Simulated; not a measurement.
# Be8Fe4, PBE: a self-consistent calculation at fixed positions

Program: an electronic-structure code (development build), plane waves with its own PAW datasets. The cell is disordered. It was generated, and needn't be a real material.

## Input

Lengths are in Å, energies in eV and positions fractional. Keys for the starting density, mixing and convergence are left out.

```yaml
crystal:
  lattice:
    - [4.132671, 0.840536, 0.924924]
    - [-0.62878, 4.620357, -1.306033]
    - [-0.365309, -0.638003, 5.87079]
  atoms:
    - { symbol: Be, position: [0.222639, 0.352119, 0.286698] }
    - { symbol: Be, position: [0.867605, 0.039344, 0.172999] }
    - { symbol: Be, position: [0.571388, 0.031611, 0.529074] }
    - { symbol: Be, position: [0.041669, 0.085113, 0.865335] }
    - { symbol: Be, position: [0.683871, 0.827367, 0.7974] }
    - { symbol: Be, position: [0.255774, 0.689661, 0.760731] }
    - { symbol: Be, position: [0.467447, 0.721835, 0.239216] }
    - { symbol: Be, position: [0.055887, 0.312126, 0.612045] }
    - { symbol: Fe, position: [0.464639, 0.365628, 0.889831] }
    - { symbol: Fe, position: [0.649167, 0.444146, 0.460932] }
    - { symbol: Fe, position: [0.93713, 0.559519, 0.05515] }
    - { symbol: Fe, position: [0.029627, 0.812417, 0.482472] }
kpoints:
  mp_grid: { grid: [4, 4, 4], shift: [0.5, 0.0, 0.0] }
magnetization:
  spin_polarized: false
scf:
  occupations: { method: fermi_dirac }
  lower_state_search: "off"
hamiltonian:
  pseudopotentials: { kind: paw }
  xc: pbe
basis:
  ecutwfc: 420
```

## Result

- Free energy: -18660.4024 eV per cell, -1555.0335 eV per atom (its zero depends on the PAW datasets)
- Energy extrapolated to zero smearing: -18660.2037 eV per cell
- Valence electrons: 80
- k-points at the start of the run: 32
- Spin: not polarised

Electrons near each atom are the smooth valence density's integral over a sphere (radii in Å: Be 1.31, Fe 1.40). The spheres may overlap, only waves up to 11 Å⁻¹ are summed, and the values aren't ionic charges.

| Atom | Electrons |
|---|---|
| Be 1 | 2.31 |
| Be 2 | 2.27 |
| Be 3 | 2.46 |
| Be 4 | 2.64 |
| Be 5 | 2.35 |
| Be 6 | 2.53 |
| Be 7 | 2.46 |
| Be 8 | 2.34 |
| Fe 9 | 16.03 |
| Fe 10 | 16.14 |
| Fe 11 | 16.12 |
| Fe 12 | 16.26 |

Long-wave Fourier components of the smooth valence density, as its integral over the cell times exp(-iG·r), in electrons:

| h k l | d, Å | Re | Im |
|---|---|---|---|
| 0 0 1 | 5.457 | -4.27 | 0.22 |
| 0 1 0 | 4.506 | -27.3 | 2.90 |
| 0 1 -1 | 4.342 | -18.3 | -11.6 |
| 1 0 0 | 4.273 | 5.07 | 9.73 |
| 1 0 1 | 3.626 | 2.87 | -15.2 |
| 1 1 0 | 3.191 | 9.97 | 13.3 |
| 1 0 -1 | 3.152 | -7.96 | 5.34 |
| 1 -1 1 | 3.142 | -6.99 | 16.7 |
| 1 -1 0 | 3.017 | 7.20 | -33.7 |
| 0 1 1 | 2.980 | -2.83 | -7.46 |
| 1 1 -1 | 2.958 | -13.9 | -0.40 |
| 0 1 -2 | 2.840 | -23.8 | 11.7 |
| 0 0 2 | 2.729 | 28.9 | 11.1 |
| 1 1 1 | 2.588 | -25.3 | 7.46 |

This state isn't known to be the ground state.
